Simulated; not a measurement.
# Cl8Ag2Au2, PBE: a self-consistent calculation at fixed positions

Program: an electronic-structure code (development build), plane waves with its own PAW datasets. The cell matches entry 7209314 of the Crystallography Open Database, at 1.044 times its volume per atom.

## Input

Lengths are in Å, energies in eV and positions fractional. Keys for the starting density, mixing and convergence are left out.

```yaml
crystal:
  lattice:
    - [0.0, 4.160277, 0.0]
    - [3.118412, -2.080139, 5.585616]
    - [10.295717, 2.080139, -5.585616]
  atoms:
    - { symbol: Cl, position: [0.3042, 0.1299, 0.1467] }
    - { symbol: Cl, position: [0.821, 0.3701, 0.3533] }
    - { symbol: Cl, position: [0.6958, 0.8701, 0.8533] }
    - { symbol: Cl, position: [0.179, 0.6299, 0.6467] }
    - { symbol: Cl, position: [0.2339, 0.3246, 0.9112] }
    - { symbol: Cl, position: [0.3205, 0.1754, 0.5888] }
    - { symbol: Cl, position: [0.7661, 0.6754, 0.0888] }
    - { symbol: Cl, position: [0.6795, 0.8246, 0.4112] }
    - { symbol: Ag, position: [0.7415, 0.25, 0.75] }
    - { symbol: Ag, position: [0.2585, 0.75, 0.25] }
    - { symbol: Au, position: [0.0, 0.0, 0.0] }
    - { symbol: Au, position: [0.5, 0.5, 0.5] }
kpoints:
  mp_grid: { grid: [5, 3, 2], shift: [0.0, 0.0, 0.5] }
magnetization:
  spin_polarized: false
scf:
  occupations: { method: fermi_dirac }
  lower_state_search: "off"
hamiltonian:
  pseudopotentials: { kind: paw }
  xc: pbe
basis:
  ecutwfc: 420
```

## Result

- Free energy: -50120.2228 eV per cell, -4176.6852 eV per atom (its zero depends on the PAW datasets)
- Energy extrapolated to zero smearing: -50120.2179 eV per cell
- Valence electrons: 132
- k-points at the start of the run: 15
- Spin: not polarised

Electrons near each atom are the smooth valence density's integral over a sphere (radii in Å: Cl 1.28, Ag 1.40, Au 1.40). The spheres may overlap, only waves up to 11 Å⁻¹ are summed, and the values aren't ionic charges.

| Atom | Electrons |
|---|---|
| Cl 1 | 6.19 |
| Cl 2 | 6.19 |
| Cl 3 | 6.19 |
| Cl 4 | 6.19 |
| Cl 5 | 6.20 |
| Cl 6 | 6.20 |
| Cl 7 | 6.20 |
| Cl 8 | 6.20 |
| Ag 9 | 17.81 |
| Ag 10 | 17.81 |
| Au 11 | 17.96 |
| Au 12 | 17.96 |

Long-wave Fourier components of the smooth valence density, as its integral over the cell times exp(-iG·r), in electrons:

| h k l | d, Å | Re | Im |
|---|---|---|---|
| 0 0 2 | 5.856 | 3.15 | 0.00 |
| 0 1 1 | 5.643 | 64.0 | 0.00 |
| 0 1 -1 | 5.586 | 2.20 | 0.00 |
| 1 0 1 | 3.904 | 7.23 | 0.00 |
| 1 -1 0 | 3.904 | 7.23 | 0.00 |
| 1 -1 1 | 3.899 | 3.65 | 0.00 |
| 1 0 0 | 3.899 | -3.65 | 0.00 |
| 1 0 2 | 3.534 | -14.3 | 0.00 |
| 1 -1 -1 | 3.534 | 14.3 | 0.00 |
| 1 -1 2 | 3.524 | 45.7 | 0.00 |
| 1 0 -1 | 3.524 | 45.7 | 0.00 |
| 0 1 3 | 3.351 | -1.83 | 0.00 |
| 0 1 -3 | 3.315 | 32.9 | 0.00 |
| 0 2 0 | 3.198 | -11.9 | 0.00 |

This state isn't known to be the ground state.
